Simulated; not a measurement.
# Eu6Ga10, a composed functional: a self-consistent calculation at fixed positions

Program: an electronic-structure code (development build), plane waves with its own PAW datasets. The cell is a slab in vacuum. It was generated, and needn't be a real material.

## Input

Lengths are in Å, energies in eV and positions fractional. Keys for the starting density, mixing and convergence are left out.

```yaml
crystal:
  lattice:
    - [15.363881, 0.0, 0.0]
    - [-0.055685, 4.781208, 0.0]
    - [0.0, 0.0, 20.82562085]
  atoms:
    - { symbol: Eu, position: [0.006071, 0.617396, 0.43687269] }
    - { symbol: Ga, position: [0.821769, 0.123456, 0.48849701] }
    - { symbol: Ga, position: [0.151753, 0.075496, 0.4833329] }
    - { symbol: Ga, position: [0.631365, 0.565762, 0.52273863] }
    - { symbol: Ga, position: [0.336407, 0.578507, 0.53523591] }
    - { symbol: Ga, position: [0.490634, 0.582716, 0.46943798] }
    - { symbol: Ga, position: [0.976302, 0.051873, 0.5436662] }
    - { symbol: Eu, position: [0.348518, 0.118106, 0.41645548] }
    - { symbol: Eu, position: [0.64876, 0.078506, 0.4081511] }
    - { symbol: Eu, position: [0.468724, 0.051293, 0.57032114] }
    - { symbol: Eu, position: [0.871756, 0.536466, 0.5856968] }
    - { symbol: Eu, position: [0.121372, 0.51596, 0.5918489] }
    - { symbol: Ga, position: [0.715947, 0.072914, 0.55724466] }
    - { symbol: Ga, position: [0.2738, 0.06593, 0.57154334] }
    - { symbol: Ga, position: [0.769242, 0.553229, 0.43445348] }
    - { symbol: Ga, position: [0.218835, 0.616294, 0.42450048] }
kpoints:
  mp_grid: { grid: [2, 4, 1], shift: [0.0, 0.5, 0.0] }
magnetization:
  spin_polarized: false
scf:
  occupations: { method: fermi_dirac }
  lower_state_search: "off"
hamiltonian:
  pseudopotentials: { kind: paw }
  xc: { exchange: { b88: 0.55, pbe: 0.45 }, correlation: pbe }
efield:
  axis: 3
  dipole_correction: true
  amplitude: -0.031
basis:
  ecutwfc: 420
```

## Result

- Free energy: -90537.1664 eV per cell, -5658.5729 eV per atom (its zero depends on the PAW datasets)
- Energy extrapolated to zero smearing: -90534.4402 eV per cell
- Valence electrons: 232
- k-points at the start of the run: 4
- Spin: not polarised

Electrons near each atom are the smooth valence density's integral over a sphere (radii in Å: Eu 1.40, Ga 1.40). The spheres may overlap, only waves up to 11 Å⁻¹ are summed, and the values aren't ionic charges.

| Atom | Electrons |
|---|---|
| Eu 1 | 14.71 |
| Ga 2 | 12.28 |
| Ga 3 | 11.93 |
| Ga 4 | 11.92 |
| Ga 5 | 11.94 |
| Ga 6 | 11.97 |
| Ga 7 | 11.98 |
| Eu 8 | 14.70 |
| Eu 9 | 14.73 |
| Eu 10 | 14.74 |
| Eu 11 | 14.74 |
| Eu 12 | 14.70 |
| Ga 13 | 12.05 |
| Ga 14 | 11.99 |
| Ga 15 | 11.94 |
| Ga 16 | 11.86 |

Long-wave Fourier components of the smooth valence density, as its integral over the cell times exp(-iG·r), in electrons:

| h k l | d, Å | Re | Im |
|---|---|---|---|
| 0 0 1 | 20.826 | -211 | 3.43 |
| 1 0 0 | 15.363 | 1.28 | -2.86 |
| 1 0 1 | 12.363 | 1.54 | 9.25 |
| 1 0 -1 | 12.363 | -3.06 | -5.83 |
| 0 0 2 | 10.413 | 154 | -6.24 |
| 1 0 2 | 8.620 | -3.88 | -9.34 |
| 1 0 -2 | 8.620 | 2.77 | 12.0 |
| 2 0 0 | 7.681 | -20.7 | 3.03 |
| 2 0 1 | 7.207 | 12.3 | 3.23 |
| 2 0 -1 | 7.207 | 23.6 | -9.64 |
| 0 0 3 | 6.942 | -80.1 | 8.07 |
| 1 0 3 | 6.326 | 4.55 | 2.24 |
| 1 0 -3 | 6.326 | -0.47 | -12.7 |
| 2 0 2 | 6.181 | -1.02 | -6.89 |

This state isn't known to be the ground state.
